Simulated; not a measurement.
# O4TbBi2Cl, PBE +U: a self-consistent calculation at fixed positions

Program: an electronic-structure code (development build), plane waves with its own PAW datasets. The cell is a known structure type with other elements put in, at an estimated volume. It was generated, and needn't be a real material.

## Input

Lengths are in Å, energies in eV and positions fractional. Keys for the starting density, mixing and convergence are left out.

```yaml
crystal:
  lattice:
    - [3.754707, 0.0, 0.0]
    - [0.0, 3.754707, 0.0]
    - [0.0, 0.0, 9.184804]
  atoms:
    - { symbol: O, position: [0.5, 0.0, 0.855] }
    - { symbol: O, position: [0.0, 0.5, 0.855] }
    - { symbol: O, position: [0.5, 0.0, 0.145] }
    - { symbol: O, position: [0.0, 0.5, 0.145] }
    - { symbol: Tb, position: [0.0, 0.0, 0.0] }
    - { symbol: Bi, position: [0.5, 0.5, 0.7403] }
    - { symbol: Bi, position: [0.5, 0.5, 0.2597] }
    - { symbol: Cl, position: [0.0, 0.0, 0.5] }
kpoints:
  mp_grid: { grid: [5, 5, 2], shift: [0.5, 0.5, 0.0] }
magnetization:
  spin_polarized: true
scf:
  occupations: { method: fermi_dirac }
hamiltonian:
  pseudopotentials: { kind: paw }
  xc: pbe
  hubbard:
    projectors: all-electron-ortho-atomic
    sites: [{ species: Tb, l: f, u_eff: 2.31 }]
    double_counting: amf
basis:
  ecutwfc: 420
```

## Result

- Free energy: -38091.9996 eV per cell, -4761.5000 eV per atom (its zero depends on the PAW datasets)
- Energy extrapolated to zero smearing: -38091.9996 eV per cell
- Valence electrons: 80
- k-points at the start of the run: 26 (the crystal's symmetry wasn't imposed)
- Spin: collinear
- Total spin moment of the cell: about 6.0 μB

Electrons near each atom are the smooth valence density's integral over a sphere (radii in Å: O 0.95, Tb 1.40, Bi 1.40, Cl 1.28). The spheres may overlap, only waves up to 11 Å⁻¹ are summed, and the values aren't ionic charges. The spin moments are the program's own, from other spheres that don't overlap.

| Atom | Electrons | Spin moment, μB |
|---|---|---|
| O 1 | 5.79 | 0.01 |
| O 2 | 5.79 | 0.01 |
| O 3 | 5.79 | 0.01 |
| O 4 | 5.79 | 0.01 |
| Tb 5 | 17.04 | 5.83 |
| Bi 6 | 12.91 | 0.00 |
| Bi 7 | 12.91 | 0.00 |
| Cl 8 | 6.18 | 0.00 |

Eigenvalues of the Hubbard occupation matrices (spin up; spin down):

- Tb 5 4f: 1.00 1.00 1.00 1.00 1.00 1.00 1.00; 0.01 0.01 0.02 0.02 0.02 0.05 1.00

Long-wave Fourier components of the smooth valence density, as its integral over the cell times exp(-iG·r), in electrons:

| h k l | d, Å | Re | Im |
|---|---|---|---|
| 0 0 1 | 9.185 | 23.8 | 0.00 |
| 0 0 2 | 4.592 | -6.79 | 0.00 |
| 0 1 0 | 3.755 | -1.02 | 0.00 |
| 1 0 0 | 3.755 | -1.02 | 0.00 |
| 0 1 1 | 3.475 | 9.83 | 0.00 |
| 0 1 -1 | 3.475 | 9.83 | 0.00 |
| 1 0 1 | 3.475 | 9.83 | 0.00 |
| 1 0 -1 | 3.475 | 9.83 | 0.00 |
| 0 0 3 | 3.062 | -5.79 | 0.00 |
| 0 1 2 | 2.907 | 29.8 | 0.00 |
| 0 1 -2 | 2.907 | 29.8 | 0.00 |
| 1 0 2 | 2.907 | 29.8 | 0.00 |
| 1 0 -2 | 2.907 | 29.8 | 0.00 |
| 1 1 0 | 2.655 | 10.3 | 0.00 |

This state isn't known to be the ground state. An open f shell has many self-consistent states, and a run often ends in a higher one.
